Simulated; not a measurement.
# Te4S12Cl4Cu12, r2SCAN: a self-consistent calculation at fixed positions

Program: an electronic-structure code (development build), plane waves with its own PAW datasets. The cell is a crystal's, with a point defect. It was generated, and needn't be a real material.

## Input

Lengths are in Å, energies in eV and positions fractional. Keys for the starting density, mixing and convergence are left out.

```yaml
crystal:
  lattice:
    - [3.831345, 6.743856, -0.080086]
    - [-7.249722, 4.170366, 6.984423]
    - [3.647797, -2.229092, 7.096974]
  atoms:
    - { symbol: Te, position: [0.989596, 0.122008, 0.268132] }
    - { symbol: Te, position: [0.987944, 0.627767, 0.25325] }
    - { symbol: Te, position: [0.487395, 0.107329, 0.752511] }
    - { symbol: Te, position: [0.546085, 0.617141, 0.745936] }
    - { symbol: S, position: [0.984912, 0.282919, 0.571213] }
    - { symbol: Cl, position: [0.968104, 0.792522, 0.55974] }
    - { symbol: Cl, position: [0.525153, 0.28257, 0.056903] }
    - { symbol: Cl, position: [0.536295, 0.787591, 0.092005] }
    - { symbol: Cl, position: [0.010252, 0.20644, 0.986002] }
    - { symbol: S, position: [0.00665, 0.732467, 0.947688] }
    - { symbol: S, position: [0.478437, 0.242271, 0.483445] }
    - { symbol: S, position: [0.498197, 0.729121, 0.485183] }
    - { symbol: S, position: [0.249307, 0.489476, 0.66629] }
    - { symbol: S, position: [0.272158, 0.011154, 0.70129] }
    - { symbol: S, position: [0.780039, 0.484287, 0.197709] }
    - { symbol: S, position: [0.747954, 0.984541, 0.22219] }
    - { symbol: S, position: [0.24824, 0.492725, 0.204675] }
    - { symbol: S, position: [0.244338, 0.98351, 0.219353] }
    - { symbol: S, position: [0.724006, 0.484737, 0.706138] }
    - { symbol: S, position: [0.71309, 0.983521, 0.742919] }
    - { symbol: Cu, position: [0.969911, 0.078545, 0.805638] }
    - { symbol: Cu, position: [0.007356, 0.594967, 0.76556] }
    - { symbol: Cu, position: [0.533271, 0.091466, 0.274336] }
    - { symbol: Cu, position: [0.511792, 0.599135, 0.273512] }
    - { symbol: Cu, position: [0.285117, 0.373669, 0.495964] }
    - { symbol: Cu, position: [0.306163, 0.857157, 0.470223] }
    - { symbol: Cu, position: [0.79414, 0.401796, 0.982817] }
    - { symbol: Cu, position: [0.804733, 0.88341, 0.958029] }
    - { symbol: Cu, position: [0.233033, 0.397129, 0.007282] }
    - { symbol: Cu, position: [0.230392, 0.8974, 0.966203] }
    - { symbol: Cu, position: [0.714478, 0.404605, 0.472995] }
    - { symbol: Cu, position: [0.72176, 0.892568, 0.479407] }
kpoints:
  mp_grid: { grid: [3, 2, 3], shift: [0.5, 0.5, 0.0] }
magnetization:
  spin_polarized: false
scf:
  occupations: { method: fermi_dirac }
  lower_state_search: "off"
hamiltonian:
  pseudopotentials: { kind: paw }
  xc: r2scan
basis:
  ecutwfc: 500
```

## Result

- Free energy: -122758.6746 eV per cell, -3836.2086 eV per atom (its zero depends on the PAW datasets)
- Energy extrapolated to zero smearing: -122758.6177 eV per cell
- Valence electrons: 392
- k-points at the start of the run: 9
- Spin: not polarised

Electrons near each atom are the smooth valence density's integral over a sphere (radii in Å: Te 1.40, S 1.32, Cl 1.28, Cu 1.40). The spheres may overlap, only waves up to 11 Å⁻¹ are summed, and the values aren't ionic charges.

| Atom | Electrons |
|---|---|
| Te 1 | 13.96 |
| Te 2 | 13.96 |
| Te 3 | 14.53 |
| Te 4 | 14.37 |
| S 5 | 5.13 |
| Cl 6 | 6.27 |
| Cl 7 | 6.23 |
| Cl 8 | 6.24 |
| Cl 9 | 6.31 |
| S 10 | 5.31 |
| S 11 | 5.47 |
| S 12 | 5.65 |
| S 13 | 5.36 |
| S 14 | 5.70 |
| S 15 | 5.53 |
| S 16 | 5.48 |
| S 17 | 5.44 |
| S 18 | 5.28 |
| S 19 | 5.75 |
| S 20 | 5.75 |
| Cu 21 | 18.45 |
| Cu 22 | 18.38 |
| Cu 23 | 18.48 |
| Cu 24 | 18.36 |
| Cu 25 | 18.92 |
| Cu 26 | 18.63 |
| Cu 27 | 18.53 |
| Cu 28 | 18.76 |
| Cu 29 | 18.41 |
| Cu 30 | 18.30 |
| Cu 31 | 18.48 |
| Cu 32 | 18.61 |

Long-wave Fourier components of the smooth valence density, as its integral over the cell times exp(-iG·r), in electrons:

| h k l | d, Å | Re | Im |
|---|---|---|---|
| 0 1 0 | 10.768 | 0.31 | 7.11 |
| 0 0 1 | 8.185 | 0.31 | -0.50 |
| 1 0 0 | 7.754 | -3.12 | 14.4 |
| 0 1 1 | 7.058 | 2.22 | -0.20 |
| 1 1 0 | 6.297 | -4.03 | 2.37 |
| 1 -1 0 | 6.288 | 4.50 | 1.38 |
| 0 1 -1 | 6.083 | 8.89 | -8.91 |
| 1 0 -1 | 5.701 | 42.7 | -28.0 |
| 1 0 1 | 5.560 | 42.2 | 29.3 |
| 0 2 0 | 5.384 | 54.2 | 28.5 |
| 1 -1 -1 | 5.274 | -5.83 | -8.48 |
| 1 1 1 | 5.166 | 0.22 | -5.08 |
| 0 2 1 | 4.852 | 10.6 | 4.70 |
| 1 1 -1 | 4.832 | 8.07 | 2.30 |

This state isn't known to be the ground state.
